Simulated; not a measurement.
# Hf2Te2Ge2, PBE: a self-consistent calculation at fixed positions

Program: an electronic-structure code (development build), plane waves with its own PAW datasets. The cell is a slab in vacuum. It was generated, and needn't be a real material.

## Input

Lengths are in Å, energies in eV and positions fractional. Keys for the starting density, mixing and convergence are left out.

```yaml
crystal:
  lattice:
    - [3.887844, 0.0, 0.0]
    - [-0.004233, -9.382577, 0.0]
    - [0.0, 0.0, 18.53153869]
  atoms:
    - { symbol: Hf, position: [0.573278, 0.196118, 0.42991084] }
    - { symbol: Hf, position: [0.026333, 0.755996, 0.42797837] }
    - { symbol: Te, position: [0.480941, 0.521656, 0.51237041] }
    - { symbol: Te, position: [0.924609, 0.251576, 0.5483482] }
    - { symbol: Ge, position: [0.950473, 0.861872, 0.57202163] }
    - { symbol: Ge, position: [0.497186, 0.910563, 0.48348914] }
kpoints:
  mp_grid: { grid: [5, 2, 1], shift: [0.5, 0.0, 0.0] }
magnetization:
  spin_polarized: false
scf:
  occupations: { method: fermi_dirac }
hamiltonian:
  pseudopotentials: { kind: paw }
  xc: pbe
basis:
  ecutwfc: 420
efield:
  axis: 3
  dipole_correction: true
```

## Result

- Free energy: -53988.0260 eV per cell, -8998.0043 eV per atom (its zero depends on the PAW datasets)
- Energy extrapolated to zero smearing: -53987.9182 eV per cell
- Valence electrons: 112
- k-points at the start of the run: 6
- Spin: not polarised

Electrons near each atom are the smooth valence density's integral over a sphere (radii in Å: Hf 1.40, Te 1.40, Ge 1.40). The spheres may overlap, only waves up to 11 Å⁻¹ are summed, and the values aren't ionic charges.

| Atom | Electrons |
|---|---|
| Hf 1 | 23.71 |
| Hf 2 | 23.82 |
| Te 3 | 13.97 |
| Te 4 | 14.10 |
| Ge 5 | 12.67 |
| Ge 6 | 13.16 |

Long-wave Fourier components of the smooth valence density, as the integral over the cell of the density times exp(-iG·r), in electrons:

| h k l | d, Å | Re | Im |
|---|---|---|---|
| 0 0 1 | 18.532 | -103 | -11.5 |
| 0 1 0 | 9.383 | 14.1 | 5.68 |
| 0 0 2 | 9.266 | 79.4 | 19.7 |
| 0 1 1 | 8.371 | -10.8 | -7.57 |
| 0 1 -1 | 8.371 | -13.6 | -2.58 |
| 0 1 2 | 6.593 | 4.38 | 8.21 |
| 0 1 -2 | 6.593 | 10.1 | -1.27 |
| 0 0 3 | 6.177 | -47.5 | -22.6 |
| 0 1 3 | 5.159 | 3.62 | -8.04 |
| 0 1 -3 | 5.159 | -5.08 | 5.14 |
| 0 2 0 | 4.691 | -35.2 | 7.26 |
| 0 0 4 | 4.633 | 15.5 | 20.0 |
| 0 2 1 | 4.548 | 21.9 | 4.99 |
| 0 2 -1 | 4.548 | 39.1 | -19.1 |

This state isn't known to be the ground state.
